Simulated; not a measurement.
# Ho2Ir4, r2SCAN: a self-consistent calculation at fixed positions

Program: an electronic-structure code (development build), plane waves with its own PAW datasets. The cell is a crystal's, with a point defect. It was generated, and needn't be a real material.

## Input

Lengths are in Å, energies in eV and positions fractional. Keys for the starting density, mixing and convergence are left out.

```yaml
crystal:
  lattice:
    - [0.069624, 3.785713, 3.830171]
    - [3.980971, 0.00351, 3.896285]
    - [3.959585, 3.830441, 0.024896]
  atoms:
    - { symbol: Ho, position: [0.625048, 0.632063, 0.625589] }
    - { symbol: Ir, position: [0.107642, 0.636989, 0.641423] }
    - { symbol: Ir, position: [0.638647, 0.631342, 0.127011] }
    - { symbol: Ir, position: [0.608463, 0.127897, 0.636408] }
    - { symbol: Ho, position: [0.018373, 0.979735, 0.989716] }
    - { symbol: Ir, position: [0.196686, 0.264921, 0.277356] }
kpoints:
  mp_grid: { grid: [4, 4, 4], shift: [0.0, 0.5, 0.5] }
magnetization:
  spin_polarized: false
scf:
  occupations: { method: fermi_dirac }
  lower_state_search: standard
hamiltonian:
  pseudopotentials: { kind: paw }
  xc: r2scan
basis:
  ecutwfc: 500
```

## Result

- Free energy: -70451.3064 eV per cell, -11741.8844 eV per atom (its zero depends on the PAW datasets)
- Energy extrapolated to zero smearing: -70450.9241 eV per cell
- Valence electrons: 110
- k-points at the start of the run: 32
- Spin: not polarised

Electrons near each atom are the smooth valence density's integral over a sphere (radii in Å: Ho 1.40, Ir 1.40). The spheres may overlap, only waves up to 11 Å⁻¹ are summed, and the values aren't ionic charges.

| Atom | Electrons |
|---|---|
| Ho 1 | 19.32 |
| Ir 2 | 16.04 |
| Ir 3 | 16.01 |
| Ir 4 | 15.97 |
| Ho 5 | 18.91 |
| Ir 6 | 15.62 |

Long-wave Fourier components of the smooth valence density, as its integral over the cell times exp(-iG·r), in electrons:

| h k l | d, Å | Re | Im |
|---|---|---|---|
| 1 1 1 | 4.497 | -1.62 | -0.38 |
| 0 1 0 | 4.492 | -4.40 | 11.6 |
| 0 0 1 | 4.461 | -5.18 | 10.7 |
| 1 0 0 | 4.392 | 0.65 | 7.51 |
| 0 1 1 | 3.934 | 2.41 | 2.96 |
| 1 1 0 | 3.850 | 0.05 | -6.18 |
| 1 0 1 | 3.806 | 4.99 | -6.33 |
| 1 2 1 | 2.784 | 17.9 | 0.55 |
| 1 1 2 | 2.753 | 17.9 | 0.73 |
| 0 1 -1 | 2.722 | 25.1 | 0.99 |
| 1 0 -1 | 2.720 | 23.8 | 2.47 |
| 1 -1 0 | 2.718 | 24.1 | -1.91 |
| 2 1 1 | 2.692 | 16.7 | 2.31 |
| 1 2 2 | 2.382 | 21.6 | -18.3 |

This state isn't known to be the ground state.
